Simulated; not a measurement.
# Na3Ru3Hg9, r2SCAN: a self-consistent calculation at fixed positions

Program: an electronic-structure code (development build), plane waves with its own PAW datasets. The cell is a known structure type with other elements put in, at an estimated volume. It was generated, and needn't be a real material.

## Input

Lengths are in Å, energies in eV and positions fractional. Keys for the starting density, mixing and convergence are left out.

```yaml
crystal:
  lattice:
    - [3.359036, 5.818018, 0.0]
    - [-3.359036, 5.818018, 0.0]
    - [0.0, -3.878679, 8.412473]
  atoms:
    - { symbol: Na, position: [0.0, 0.0, 0.0] }
    - { symbol: Ru, position: [0.5, 0.5, 0.5] }
    - { symbol: Na, position: [0.218, 0.218, 0.654] }
    - { symbol: Na, position: [0.782, 0.782, 0.346] }
    - { symbol: Hg, position: [0.5, 0.5, 0.0] }
    - { symbol: Hg, position: [0.0, 0.5, 0.0] }
    - { symbol: Hg, position: [0.5, 0.0, 0.0] }
    - { symbol: Ru, position: [0.367, 0.367, 0.101] }
    - { symbol: Ru, position: [0.633, 0.633, 0.899] }
    - { symbol: Hg, position: [0.7335, 0.1995, 0.6665] }
    - { symbol: Hg, position: [0.7335, 0.7335, 0.6665] }
    - { symbol: Hg, position: [0.1995, 0.7335, 0.6665] }
    - { symbol: Hg, position: [0.2665, 0.8005, 0.3335] }
    - { symbol: Hg, position: [0.8005, 0.2665, 0.3335] }
    - { symbol: Hg, position: [0.2665, 0.2665, 0.3335] }
kpoints:
  mp_grid: { grid: [3, 3, 2], shift: [0.5, 0.5, 0.5] }
magnetization:
  spin_polarized: false
scf:
  occupations: { method: fermi_dirac }
  lower_state_search: "off"
hamiltonian:
  pseudopotentials: { kind: paw }
  xc: r2scan
basis:
  ecutwfc: 500
```

## Result

- Free energy: -146571.9814 eV per cell, -9771.4654 eV per atom (its zero depends on the PAW datasets)
- Energy extrapolated to zero smearing: -146571.8438 eV per cell
- Valence electrons: 255
- k-points at the start of the run: 6
- Spin: not polarised

Electrons near each atom are the smooth valence density's integral over a sphere (radii in Å: Na 1.40, Ru 1.40, Hg 1.40). The spheres may overlap, only waves up to 11 Å⁻¹ are summed, and the values aren't ionic charges.

| Atom | Electrons |
|---|---|
| Na 1 | 8.22 |
| Ru 2 | 15.55 |
| Na 3 | 8.19 |
| Na 4 | 8.19 |
| Hg 5 | 19.61 |
| Hg 6 | 19.62 |
| Hg 7 | 19.62 |
| Ru 8 | 16.69 |
| Ru 9 | 16.69 |
| Hg 10 | 18.70 |
| Hg 11 | 18.70 |
| Hg 12 | 18.70 |
| Hg 13 | 18.70 |
| Hg 14 | 18.70 |
| Hg 15 | 18.70 |

Long-wave Fourier components of the smooth valence density, as its integral over the cell times exp(-iG·r), in electrons:

| h k l | d, Å | Re | Im |
|---|---|---|---|
| 0 0 1 | 8.412 | 7.89 | 0.00 |
| 0 1 0 | 5.669 | -34.8 | 0.00 |
| 1 0 0 | 5.669 | -34.8 | 0.00 |
| 1 1 -1 | 5.669 | -34.8 | 0.00 |
| 0 1 -1 | 5.284 | 16.1 | 0.00 |
| 1 0 -1 | 5.284 | 16.1 | 0.00 |
| 1 1 0 | 5.284 | 16.0 | 0.00 |
| 0 1 1 | 4.277 | -39.6 | 0.00 |
| 1 0 1 | 4.277 | -39.6 | 0.00 |
| 1 1 -2 | 4.277 | -39.6 | 0.00 |
| 0 0 2 | 4.206 | 22.0 | 0.00 |
| 0 1 -2 | 3.813 | -23.5 | 0.00 |
| 1 0 -2 | 3.813 | -23.5 | 0.00 |
| 1 1 1 | 3.813 | -23.5 | 0.00 |

This state isn't known to be the ground state.
